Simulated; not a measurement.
# YV2O8K3, a composed functional: a self-consistent calculation at fixed positions

Program: an electronic-structure code (development build), plane waves with its own PAW datasets. The cell is a known structure type with other elements put in, at an estimated volume. It was generated, and needn't be a real material.

## Input

Lengths are in Å, energies in eV and positions fractional. Keys for the starting density, mixing and convergence are left out.

```yaml
crystal:
  lattice:
    - [5.847895, 0.0, 0.0]
    - [-2.923947, 5.064428, 0.0]
    - [0.0, 0.0, 7.583655]
  atoms:
    - { symbol: "Y", position: [0.0, 0.0, 0.5] }
    - { symbol: V, position: [0.6667, 0.3333, 0.74601] }
    - { symbol: V, position: [0.3333, 0.6667, 0.25399] }
    - { symbol: O, position: [0.6667, 0.3333, 0.965] }
    - { symbol: O, position: [0.3333, 0.6667, 0.035] }
    - { symbol: O, position: [0.3402, 0.17011, 0.6665] }
    - { symbol: O, position: [0.82989, 0.17009, 0.6665] }
    - { symbol: O, position: [0.82991, 0.6598, 0.6665] }
    - { symbol: O, position: [0.17011, 0.3402, 0.3335] }
    - { symbol: O, position: [0.17009, 0.82989, 0.3335] }
    - { symbol: O, position: [0.6598, 0.82991, 0.3335] }
    - { symbol: K, position: [0.6667, 0.3333, 0.31028] }
    - { symbol: K, position: [0.3333, 0.6667, 0.68972] }
    - { symbol: K, position: [0.0, 0.0, 0.0] }
kpoints:
  mp_grid: { grid: [4, 4, 3], shift: [0.0, 0.0, 0.0] }
magnetization:
  spin_polarized: false
scf:
  occupations: { method: tetrahedron }
  lower_state_search: "off"
hamiltonian:
  pseudopotentials: { kind: paw }
  xc: { exchange: pbe, correlation: lyp }
basis:
  ecutwfc: 420
```

## Result

- Free energy: -18853.8249 eV per cell, -1346.7018 eV per atom (its zero depends on the PAW datasets)
- Valence electrons: 112
- k-points at the start of the run: 17
- Spin: not polarised

Electrons near each atom are the smooth valence density's integral over a sphere (radii in Å: Y 1.40, V 1.40, O 0.95, K 1.40). The spheres may overlap, only waves up to 11 Å⁻¹ are summed, and the values aren't ionic charges.

| Atom | Electrons |
|---|---|
| Y 1 | 9.41 |
| V 2 | 14.56 |
| V 3 | 14.56 |
| O 4 | 5.68 |
| O 5 | 5.68 |
| O 6 | 5.74 |
| O 7 | 5.74 |
| O 8 | 5.74 |
| O 9 | 5.74 |
| O 10 | 5.74 |
| O 11 | 5.74 |
| K 12 | 7.87 |
| K 13 | 7.87 |
| K 14 | 7.79 |

Long-wave Fourier components of the smooth valence density, as its integral over the cell times exp(-iG·r), in electrons:

| h k l | d, Å | Re | Im |
|---|---|---|---|
| 0 0 1 | 7.584 | -14.1 | 0.00 |
| 1 0 0 | 5.064 | -3.41 | 0.00 |
| 0 1 0 | 5.064 | -3.41 | 0.00 |
| 1 -1 0 | 5.064 | -3.44 | 0.00 |
| 1 0 1 | 4.212 | -22.7 | 0.00 |
| 1 0 -1 | 4.212 | 11.5 | 0.00 |
| 0 1 1 | 4.212 | 11.5 | 0.00 |
| 0 1 -1 | 4.212 | -22.7 | 0.00 |
| 1 -1 1 | 4.212 | 11.5 | 0.00 |
| 1 -1 -1 | 4.212 | -22.7 | 0.00 |
| 0 0 2 | 3.792 | -20.9 | 0.00 |
| 1 0 2 | 3.035 | 14.8 | 0.00 |
| 1 0 -2 | 3.035 | 17.8 | 0.00 |
| 0 1 2 | 3.035 | 17.8 | 0.00 |

This state isn't known to be the ground state.
